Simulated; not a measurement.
# Na4ZnAs2, PBE: a self-consistent calculation at fixed positions

Program: an electronic-structure code (development build), plane waves with its own PAW datasets. The cell is a known structure type with other elements put in, then strained and with its atoms displaced. It was generated, and needn't be a real material.

## Input

Lengths are in Å, energies in eV and positions fractional. Keys for the starting density, mixing and convergence are left out.

```yaml
crystal:
  lattice:
    - [4.903666, 0.02825, 0.033868]
    - [2.475961, 4.396435, 0.073975]
    - [2.512599, 1.577415, 7.839511]
  atoms:
    - { symbol: Na, position: [0.808048, 0.817058, 0.62802] }
    - { symbol: Na, position: [0.170357, 0.25122, 0.381773] }
    - { symbol: Na, position: [0.602402, 0.660566, 0.141096] }
    - { symbol: Na, position: [0.387461, 0.373572, 0.861584] }
    - { symbol: Zn, position: [0.012579, 0.04217, 0.99227] }
    - { symbol: As, position: [0.920339, 0.917656, 0.240458] }
    - { symbol: As, position: [0.041574, 0.133085, 0.717591] }
kpoints:
  mp_grid: { grid: [4, 4, 3], shift: [0.0, 0.0, 0.0] }
magnetization:
  spin_polarized: false
scf:
  occupations: { method: fermi_dirac }
  lower_state_search: "off"
hamiltonian:
  pseudopotentials: { kind: paw }
  xc: pbe
basis:
  ecutwfc: 420
```

## Result

- Free energy: -18978.2408 eV per cell, -2711.1773 eV per atom (its zero depends on the PAW datasets)
- Energy extrapolated to zero smearing: -18978.2394 eV per cell
- Valence electrons: 78
- k-points at the start of the run: 26
- Spin: not polarised

Electrons near each atom are the smooth valence density's integral over a sphere (radii in Å: Na 1.40, Zn 1.40, As 1.40). The spheres may overlap, only waves up to 11 Å⁻¹ are summed, and the values aren't ionic charges.

| Atom | Electrons |
|---|---|
| Na 1 | 8.32 |
| Na 2 | 8.34 |
| Na 3 | 8.31 |
| Na 4 | 8.30 |
| Zn 5 | 12.14 |
| As 6 | 14.52 |
| As 7 | 14.27 |

Long-wave Fourier components of the smooth valence density, as its integral over the cell times exp(-iG·r), in electrons:

| h k l | d, Å | Re | Im |
|---|---|---|---|
| 0 0 1 | 7.801 | 7.89 | 0.59 |
| 0 1 0 | 4.286 | 22.2 | -5.29 |
| 1 1 1 | 4.247 | 20.6 | -0.43 |
| 1 0 0 | 4.191 | 26.8 | 1.97 |
| 0 1 1 | 4.138 | 14.4 | 0.16 |
| 1 1 0 | 4.003 | 9.02 | -1.96 |
| 1 0 1 | 4.001 | 2.65 | 1.00 |
| 0 0 2 | 3.901 | -15.6 | -5.23 |
| 1 1 2 | 3.506 | -10.3 | -5.64 |
| 0 1 -1 | 3.464 | -12.4 | 1.56 |
| 1 0 -1 | 3.445 | -9.71 | -1.08 |
| 0 1 2 | 3.241 | 15.4 | -8.55 |
| 1 0 2 | 3.148 | 12.5 | -7.20 |
| 1 1 -1 | 3.128 | 13.1 | -2.30 |

This state isn't known to be the ground state.
